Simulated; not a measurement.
# Ag4Ga4O8, a composed functional: a self-consistent calculation at fixed positions

Program: an electronic-structure code (development build), plane waves with its own PAW datasets. The cell is a slab in vacuum. It was generated, and needn't be a real material.

## Input

Lengths are in Å, energies in eV and positions fractional. Keys for the starting density, mixing and convergence are left out.

```yaml
crystal:
  lattice:
    - [5.503389, 0.0, 0.0]
    - [0.014376, 5.612117, 0.0]
    - [0.0, 0.0, 22.85951308]
  atoms:
    - { symbol: Ag, position: [0.504079, 0.450679, 0.3879128] }
    - { symbol: Ag, position: [0.992878, 0.5459, 0.62066251] }
    - { symbol: Ag, position: [0.993752, 0.048448, 0.5430386] }
    - { symbol: Ag, position: [0.520892, 0.960462, 0.46532261] }
    - { symbol: Ga, position: [0.008421, 0.058729, 0.38689844] }
    - { symbol: Ga, position: [0.503495, 0.930855, 0.62196883] }
    - { symbol: Ga, position: [0.472687, 0.425867, 0.5462651] }
    - { symbol: Ga, position: [0.995554, 0.559789, 0.46580471] }
    - { symbol: O, position: [0.899387, 0.363274, 0.40100745] }
    - { symbol: O, position: [0.393972, 0.602449, 0.60938173] }
    - { symbol: O, position: [0.435887, 0.114341, 0.55870921] }
    - { symbol: O, position: [0.920368, 0.880496, 0.44768765] }
    - { symbol: O, position: [0.349466, 0.043039, 0.37183644] }
    - { symbol: O, position: [0.8479, 0.972327, 0.62816356] }
    - { symbol: O, position: [0.830336, 0.439775, 0.53556599] }
    - { symbol: O, position: [0.330622, 0.569798, 0.4781807] }
kpoints:
  mp_grid: { grid: [3, 3, 1], shift: [0.0, 0.5, 0.0] }
magnetization:
  spin_polarized: false
scf:
  occupations: { method: gaussian, width: 0.0427 }
  lower_state_search: "off"
hamiltonian:
  pseudopotentials: { kind: paw }
  xc: { exchange: rpbe, correlation: lyp }
efield:
  axis: 3
  dipole_correction: true
  amplitude: -0.044
basis:
  ecutwfc: 420
```

## Result

- Free energy: -50091.5369 eV per cell, -3130.7211 eV per atom (its zero depends on the PAW datasets)
- Energy extrapolated to zero smearing: -50091.5369 eV per cell
- Valence electrons: 176
- k-points at the start of the run: 5
- Spin: not polarised

Electrons near each atom are the smooth valence density's integral over a sphere (radii in Å: Ag 1.40, Ga 1.40, O 0.95). The spheres may overlap, only waves up to 11 Å⁻¹ are summed, and the values aren't ionic charges.

| Atom | Electrons |
|---|---|
| Ag 1 | 17.87 |
| Ag 2 | 17.91 |
| Ag 3 | 17.97 |
| Ag 4 | 17.95 |
| Ga 5 | 12.82 |
| Ga 6 | 12.50 |
| Ga 7 | 13.17 |
| Ga 8 | 12.81 |
| O 9 | 5.68 |
| O 10 | 5.69 |
| O 11 | 5.77 |
| O 12 | 5.74 |
| O 13 | 5.50 |
| O 14 | 5.53 |
| O 15 | 5.66 |
| O 16 | 5.69 |

Long-wave Fourier components of the smooth valence density, as the integral over the cell of the density times exp(-iG·r), in electrons:

| h k l | d, Å | Re | Im |
|---|---|---|---|
| 0 0 1 | 22.860 | -149 | 4.24 |
| 0 0 2 | 11.430 | 83.2 | -5.24 |
| 0 0 3 | 7.620 | -11.1 | 2.39 |
| 0 0 4 | 5.715 | -34.7 | 1.88 |
| 0 1 0 | 5.612 | 1.20 | -2.48 |
| 1 0 0 | 5.503 | 0.07 | 2.41 |
| 0 1 1 | 5.450 | -12.6 | 1.14 |
| 0 1 -1 | 5.450 | 9.29 | 3.69 |
| 1 0 1 | 5.351 | -2.76 | 4.16 |
| 1 0 -1 | 5.351 | 2.56 | -8.67 |
| 0 1 2 | 5.038 | 15.8 | -0.32 |
| 0 1 -2 | 5.038 | -9.87 | -3.53 |
| 1 0 2 | 4.958 | 2.71 | -6.74 |
| 1 0 -2 | 4.958 | -2.29 | 10.3 |

This state isn't known to be the ground state.
